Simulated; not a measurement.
# Se8Mo2Cu2, PBE: a self-consistent calculation at fixed positions

Program: an electronic-structure code (development build), plane waves with its own PAW datasets. The cell is a known structure type with other elements put in, then strained and with its atoms displaced. It was generated, and needn't be a real material.

## Input

Lengths are in Å, energies in eV and positions fractional. Keys for the starting density, mixing and convergence are left out.

```yaml
crystal:
  lattice:
    - [6.278684, 0.00755, -0.089158]
    - [-0.279917, 6.510415, 0.048521]
    - [-1.326963, 0.138154, 7.704293]
  atoms:
    - { symbol: Se, position: [0.805332, 0.585885, 0.389595] }
    - { symbol: Se, position: [0.208047, 0.428568, 0.625032] }
    - { symbol: Mo, position: [0.070902, 0.272431, 0.37033] }
    - { symbol: Mo, position: [0.921304, 0.720425, 0.687385] }
    - { symbol: Se, position: [0.212978, 0.96601, 0.406602] }
    - { symbol: Se, position: [0.772302, 0.036103, 0.59683] }
    - { symbol: Cu, position: [0.506255, 0.267633, 0.831702] }
    - { symbol: Cu, position: [0.514675, 0.754785, 0.178818] }
    - { symbol: Se, position: [0.207614, 0.450685, 0.134982] }
    - { symbol: Se, position: [0.741499, 0.526915, 0.870248] }
    - { symbol: Se, position: [0.720492, 0.125808, 0.119516] }
    - { symbol: Se, position: [0.219554, 0.900854, 0.86705] }
kpoints:
  mp_grid: { grid: [3, 3, 3], shift: [0.5, 0.0, 0.0] }
magnetization:
  spin_polarized: false
scf:
  occupations: { method: fermi_dirac }
  lower_state_search: "off"
hamiltonian:
  pseudopotentials: { kind: paw }
  xc: pbe
basis:
  ecutwfc: 420
```

## Result

- Free energy: -66913.9252 eV per cell, -5576.1604 eV per atom (its zero depends on the PAW datasets)
- Energy extrapolated to zero smearing: -66913.8082 eV per cell
- Valence electrons: 194
- k-points at the start of the run: 14
- Spin: not polarised

Electrons near each atom are the smooth valence density's integral over a sphere (radii in Å: Se 1.40, Mo 1.40, Cu 1.40). The spheres may overlap, only waves up to 11 Å⁻¹ are summed, and the values aren't ionic charges.

| Atom | Electrons |
|---|---|
| Se 1 | 15.02 |
| Se 2 | 15.17 |
| Mo 3 | 12.87 |
| Mo 4 | 12.79 |
| Se 5 | 15.06 |
| Se 6 | 14.96 |
| Cu 7 | 18.46 |
| Cu 8 | 18.07 |
| Se 9 | 14.89 |
| Se 10 | 15.18 |
| Se 11 | 14.81 |
| Se 12 | 14.90 |

Long-wave Fourier components of the smooth valence density, as its integral over the cell times exp(-iG·r), in electrons:

| h k l | d, Å | Re | Im |
|---|---|---|---|
| 0 0 1 | 7.684 | -2.35 | 3.68 |
| 0 1 0 | 6.509 | -8.61 | -2.86 |
| 1 0 0 | 6.168 | 3.07 | 3.23 |
| 1 0 -1 | 5.306 | -29.3 | 1.65 |
| 0 1 1 | 5.029 | 0.32 | -3.84 |
| 0 1 -1 | 4.906 | -13.3 | 0.51 |
| 1 -1 0 | 4.561 | -0.25 | -4.33 |
| 1 0 1 | 4.431 | -38.5 | 4.42 |
| 1 1 0 | 4.398 | -11.7 | 1.23 |
| 1 -1 -1 | 4.215 | -59.7 | -10.5 |
| 1 1 -1 | 4.018 | 52.7 | -5.24 |
| 0 0 2 | 3.842 | -16.7 | 3.59 |
| 1 -1 1 | 3.683 | 29.6 | -0.49 |
| 1 1 1 | 3.643 | -17.3 | 10.8 |

This state isn't known to be the ground state.
